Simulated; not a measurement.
# Zr4As4P, PBE: a self-consistent calculation at fixed positions

Program: an electronic-structure code (development build), plane waves with its own PAW datasets. The cell is a crystal's, with a point defect. It was generated, and needn't be a real material.

## Input

Lengths are in Å, energies in eV and positions fractional. Keys for the starting density, mixing and convergence are left out.

```yaml
crystal:
  lattice:
    - [1.929905, 3.431091, 0.012571]
    - [-1.985019, 3.462911, 0.027952]
    - [-0.052026, 0.079137, 13.751849]
  atoms:
    - { symbol: Zr, position: [0.312793, 0.31221, 0.11681] }
    - { symbol: Zr, position: [0.680941, 0.658959, 0.620044] }
    - { symbol: Zr, position: [0.312411, 0.345855, 0.377322] }
    - { symbol: Zr, position: [0.633261, 0.66397, 0.876318] }
    - { symbol: As, position: [0.951382, 0.030428, 0.999915] }
    - { symbol: As, position: [0.020133, 0.989138, 0.495164] }
    - { symbol: As, position: [0.683907, 0.681014, 0.246659] }
    - { symbol: As, position: [0.304697, 0.360579, 0.763115] }
    - { symbol: P, position: [0.018762, 0.975122, 0.772654] }
kpoints:
  mp_grid: { grid: [5, 5, 2], shift: [0.0, 0.0, 0.0] }
magnetization:
  spin_polarized: false
scf:
  occupations: { method: methfessel_paxton, width: 0.0206 }
  lower_state_search: "off"
hamiltonian:
  pseudopotentials: { kind: paw }
  xc: pbe
total_charge: 2
basis:
  ecutwfc: 420
```

## Result

- Free energy: -36947.1991 eV per cell, -4105.2443 eV per atom (its zero depends on the PAW datasets)
- Energy extrapolated to zero smearing: -36947.1991 eV per cell
- Valence electrons: 111
- k-points at the start of the run: 26
- Spin: not polarised

Electrons near each atom are the smooth valence density's integral over a sphere (radii in Å: Zr 1.40, As 1.40, P 1.39). The spheres may overlap, only waves up to 11 Å⁻¹ are summed, and the values aren't ionic charges.

| Atom | Electrons |
|---|---|
| Zr 1 | 9.72 |
| Zr 2 | 9.71 |
| Zr 3 | 9.69 |
| Zr 4 | 10.05 |
| As 5 | 14.16 |
| As 6 | 14.13 |
| As 7 | 14.02 |
| As 8 | 14.66 |
| P 9 | 5.15 |

Long-wave Fourier components of the smooth valence density, as its integral over the cell times exp(-iG·r), in electrons:

| h k l | d, Å | Re | Im |
|---|---|---|---|
| 0 0 1 | 13.751 | 2.31 | 4.41 |
| 0 0 2 | 6.875 | -1.59 | 3.77 |
| 0 0 3 | 4.584 | -4.87 | -3.96 |
| 1 1 0 | 3.446 | -2.68 | 0.05 |
| 0 0 4 | 3.438 | 18.4 | -4.15 |
| 0 1 0 | 3.428 | -1.11 | 0.33 |
| 1 0 0 | 3.381 | 3.02 | 0.14 |
| 1 1 1 | 3.352 | -2.23 | 6.90 |
| 0 1 1 | 3.336 | 2.55 | -4.93 |
| 1 1 -1 | 3.334 | 2.21 | -3.90 |
| 0 1 -1 | 3.316 | -1.67 | -2.69 |
| 1 0 -1 | 3.284 | -6.16 | 2.03 |
| 1 0 1 | 3.282 | 2.74 | 3.89 |
| 1 1 2 | 3.095 | 28.0 | 2.70 |

This state isn't known to be the ground state.
